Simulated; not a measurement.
# Sb4In, a composed functional: a self-consistent calculation at fixed positions

Program: an electronic-structure code (development build), plane waves with its own PAW datasets. The cell is a crystal's, with a point defect. It was generated, and needn't be a real material.

## Input

Lengths are in Å, energies in eV and positions fractional. Keys for the starting density, mixing and convergence are left out.

```yaml
crystal:
  lattice:
    - [6.662074, 3.843313, -0.052942]
    - [-2.397976, 4.15038, 0.114481]
    - [-2.382368, 1.507799, 4.29858]
  atoms:
    - { symbol: Sb, position: [0.124049, 0.649274, 0.688262] }
    - { symbol: Sb, position: [0.603838, 0.151101, 0.718235] }
    - { symbol: Sb, position: [0.373187, 0.865791, 0.277575] }
    - { symbol: Sb, position: [0.877931, 0.375913, 0.275297] }
    - { symbol: In, position: [0.487354, 0.451216, 0.056332] }
kpoints:
  mp_grid: { grid: [3, 5, 4], shift: [0.0, 0.5, 0.5] }
magnetization:
  spin_polarized: false
scf:
  occupations: { method: fermi_dirac }
  lower_state_search: "off"
hamiltonian:
  pseudopotentials: { kind: paw }
  xc: { exchange: r2scan, correlation: pbesol }
basis:
  ecutwfc: 500
```

## Result

- Free energy: -31652.1234 eV per cell, -6330.4247 eV per atom (its zero depends on the PAW datasets)
- Energy extrapolated to zero smearing: -31652.0929 eV per cell
- Valence electrons: 73
- k-points at the start of the run: 30
- Spin: not polarised

Electrons near each atom are the smooth valence density's integral over a sphere (radii in Å: Sb 1.40, In 1.40). The spheres may overlap, only waves up to 11 Å⁻¹ are summed, and the values aren't ionic charges.

| Atom | Electrons |
|---|---|
| Sb 1 | 12.97 |
| Sb 2 | 13.03 |
| Sb 3 | 13.09 |
| Sb 4 | 12.91 |
| In 5 | 11.63 |

Long-wave Fourier components of the smooth valence density, as its integral over the cell times exp(-iG·r), in electrons:

| h k l | d, Å | Re | Im |
|---|---|---|---|
| 1 0 0 | 7.333 | -12.4 | -2.48 |
| 1 0 -1 | 4.261 | -10.2 | -0.69 |
| 0 1 1 | 4.255 | -7.34 | -0.56 |
| 0 0 1 | 4.229 | -1.07 | -4.03 |
| 0 1 0 | 4.085 | -9.51 | -2.42 |
| 1 -1 -1 | 3.926 | 13.4 | 1.02 |
| 1 1 0 | 3.834 | 10.7 | 3.32 |
| 2 0 0 | 3.667 | 11.7 | 1.75 |
| 1 1 1 | 3.475 | -30.4 | -0.92 |
| 1 -1 0 | 3.352 | -29.9 | -5.64 |
| 2 0 -1 | 3.308 | -30.1 | 3.89 |
| 1 0 1 | 3.262 | -8.41 | 2.37 |
| 2 -1 -1 | 2.992 | -4.62 | -4.40 |
| 2 1 0 | 2.971 | -5.93 | -5.67 |

This state isn't known to be the ground state.
